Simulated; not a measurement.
# Cu4Sc4O8, PBE +U: a self-consistent calculation at fixed positions

Program: an electronic-structure code (development build), plane waves with its own PAW datasets. The cell matches entry 4000167 of the Crystallography Open Database, at 1.022 times its volume per atom.

## Input

Lengths are in Å, energies in eV and positions fractional. Keys for the starting density, mixing and convergence are left out.

```yaml
crystal:
  lattice:
    - [6.5326551, 0.0, 0.0]
    - [-1.63316378, 2.82872509, 0.0]
    - [0.0, 0.0, 11.51606632]
  atoms:
    - { symbol: Cu, position: [0.16665, 0.6667, 0.25] }
    - { symbol: Cu, position: [0.66665, 0.6667, 0.25] }
    - { symbol: Cu, position: [0.3333, 0.3333, 0.75] }
    - { symbol: Cu, position: [0.8333, 0.3333, 0.75] }
    - { symbol: Sc, position: [0.0, 0.0, 0.0] }
    - { symbol: Sc, position: [0.5, 0.0, 0.0] }
    - { symbol: Sc, position: [0.0, 0.0, 0.5] }
    - { symbol: Sc, position: [0.5, 0.0, 0.5] }
    - { symbol: O, position: [0.16665, 0.6667, 0.08994] }
    - { symbol: O, position: [0.66665, 0.6667, 0.08994] }
    - { symbol: O, position: [0.3333, 0.3333, 0.58994] }
    - { symbol: O, position: [0.8333, 0.3333, 0.58994] }
    - { symbol: O, position: [0.16665, 0.6667, 0.41006] }
    - { symbol: O, position: [0.66665, 0.6667, 0.41006] }
    - { symbol: O, position: [0.33335, 0.3334, 0.91006] }
    - { symbol: O, position: [0.83335, 0.3334, 0.91006] }
kpoints:
  mp_grid: { grid: [3, 6, 2], shift: [0.0, 0.0, 0.5] }
magnetization:
  spin_polarized: true
scf:
  occupations: { method: fermi_dirac, width: 0.0114 }
hamiltonian:
  pseudopotentials: { kind: paw }
  xc: pbe
  hubbard: { projectors: atomic, sites: [{ species: Cu, l: d, u_eff: 5.01 }] }
basis:
  ecutwfc: 420
```

## Result

- Free energy: -39599.5538 eV per cell, -2474.9721 eV per atom (its zero depends on the PAW datasets)
- Energy extrapolated to zero smearing: -39599.5538 eV per cell
- Valence electrons: 168
- k-points at the start of the run: 18
- Spin: collinear, with every site's spin moment under 0.01 μB

Electrons near each atom are the smooth valence density's integral over a sphere (radii in Å: Cu 1.40, Sc 1.40, O 0.95). The spheres may overlap, only waves up to 11 Å⁻¹ are summed, and the values aren't ionic charges.

| Atom | Electrons |
|---|---|
| Cu 1 | 18.96 |
| Cu 2 | 18.96 |
| Cu 3 | 18.96 |
| Cu 4 | 18.96 |
| Sc 5 | 9.84 |
| Sc 6 | 9.84 |
| Sc 7 | 9.84 |
| Sc 8 | 9.84 |
| O 9 | 5.74 |
| O 10 | 5.74 |
| O 11 | 5.74 |
| O 12 | 5.74 |
| O 13 | 5.74 |
| O 14 | 5.74 |
| O 15 | 5.74 |
| O 16 | 5.74 |

Long-wave Fourier components of the smooth valence density, as its integral over the cell times exp(-iG·r), in electrons:

| h k l | d, Å | Re | Im |
|---|---|---|---|
| 0 0 2 | 5.758 | -14.5 | 0.00 |
| 0 0 4 | 2.879 | 59.5 | 0.00 |
| 0 1 0 | 2.829 | -21.9 | 0.00 |
| 2 -1 0 | 2.829 | -21.9 | -0.01 |
| 2 0 0 | 2.829 | -21.9 | -0.01 |
| 0 1 1 | 2.747 | 64.0 | 0.00 |
| 0 1 -1 | 2.747 | -64.0 | 0.00 |
| 2 -1 1 | 2.747 | 64.0 | 0.02 |
| 2 -1 -1 | 2.747 | -64.0 | -0.02 |
| 2 0 1 | 2.747 | -64.0 | -0.02 |
| 2 0 -1 | 2.747 | 64.0 | 0.02 |
| 0 1 2 | 2.539 | 41.6 | 0.00 |
| 0 1 -2 | 2.539 | 41.6 | 0.01 |
| 2 -1 2 | 2.539 | 41.6 | 0.01 |

This state isn't known to be the ground state.
